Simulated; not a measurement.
# Ru4Hg4, LDA with spin-orbit coupling: a self-consistent calculation at fixed positions

Program: an electronic-structure code (development build), plane waves with its own PAW datasets. The cell is a known structure type with other elements put in, at an estimated volume. It was generated, and needn't be a real material.

## Input

Lengths are in Å, energies in eV and positions fractional. Keys for the starting density, mixing and convergence are left out.

```yaml
crystal:
  lattice:
    - [6.705333, 0.0, 0.0]
    - [0.0, 6.186969, 0.0]
    - [0.0, 0.0, 3.756797]
  atoms:
    - { symbol: Ru, position: [0.19, 0.01, 0.25] }
    - { symbol: Ru, position: [0.81, 0.99, 0.75] }
    - { symbol: Ru, position: [0.69, 0.49, 0.75] }
    - { symbol: Ru, position: [0.31, 0.51, 0.25] }
    - { symbol: Hg, position: [0.58, 0.2, 0.25] }
    - { symbol: Hg, position: [0.42, 0.8, 0.75] }
    - { symbol: Hg, position: [0.08, 0.3, 0.75] }
    - { symbol: Hg, position: [0.92, 0.7, 0.25] }
kpoints:
  mp_grid: { grid: [3, 3, 5], shift: [0.5, 0.5, 0.0] }
magnetization:
  noncollinear: true
  spin_orbit: true
scf:
  occupations: { method: fermi_dirac }
hamiltonian:
  pseudopotentials: { kind: paw_fr }
  xc: lda
basis:
  ecutwfc: 420
```

## Result

- Free energy: -77276.9789 eV per cell, -9659.6224 eV per atom (its zero depends on the PAW datasets)
- Energy extrapolated to zero smearing: -77276.7552 eV per cell
- Valence electrons: 144
- k-points at the start of the run: 12
- Spin: spinor wavefunctions, with every site's spin moment under 0.01 μB

Electrons near each atom are the smooth valence density's integral over a sphere (radii in Å: Ru 1.40, Hg 1.40). The spheres may overlap, only waves up to 11 Å⁻¹ are summed, and the values aren't ionic charges.

| Atom | Electrons |
|---|---|
| Ru 1 | 14.91 |
| Ru 2 | 14.91 |
| Ru 3 | 14.91 |
| Ru 4 | 14.91 |
| Hg 5 | 18.78 |
| Hg 6 | 18.78 |
| Hg 7 | 18.78 |
| Hg 8 | 18.78 |

Long-wave Fourier components of the smooth valence density, as its integral over the cell times exp(-iG·r), in electrons:

| h k l | d, Å | Re | Im |
|---|---|---|---|
| 1 1 0 | 4.547 | 1.26 | 0.00 |
| 1 -1 0 | 4.547 | 1.26 | 0.00 |
| 2 0 0 | 3.353 | -1.68 | 0.00 |
| 1 0 1 | 3.277 | -12.8 | 0.00 |
| 1 0 -1 | 3.277 | 12.8 | 0.00 |
| 0 2 0 | 3.094 | -2.24 | 0.00 |
| 2 1 0 | 2.948 | -40.9 | 0.00 |
| 2 -1 0 | 2.948 | 40.9 | 0.00 |
| 1 1 1 | 2.896 | 39.3 | 0.00 |
| 1 1 -1 | 2.896 | -39.3 | 0.00 |
| 1 -1 1 | 2.896 | -39.3 | 0.00 |
| 1 -1 -1 | 2.896 | 39.3 | 0.00 |
| 1 2 0 | 2.809 | 9.13 | 0.00 |
| 1 -2 0 | 2.809 | -9.13 | 0.00 |

This state isn't known to be the ground state.
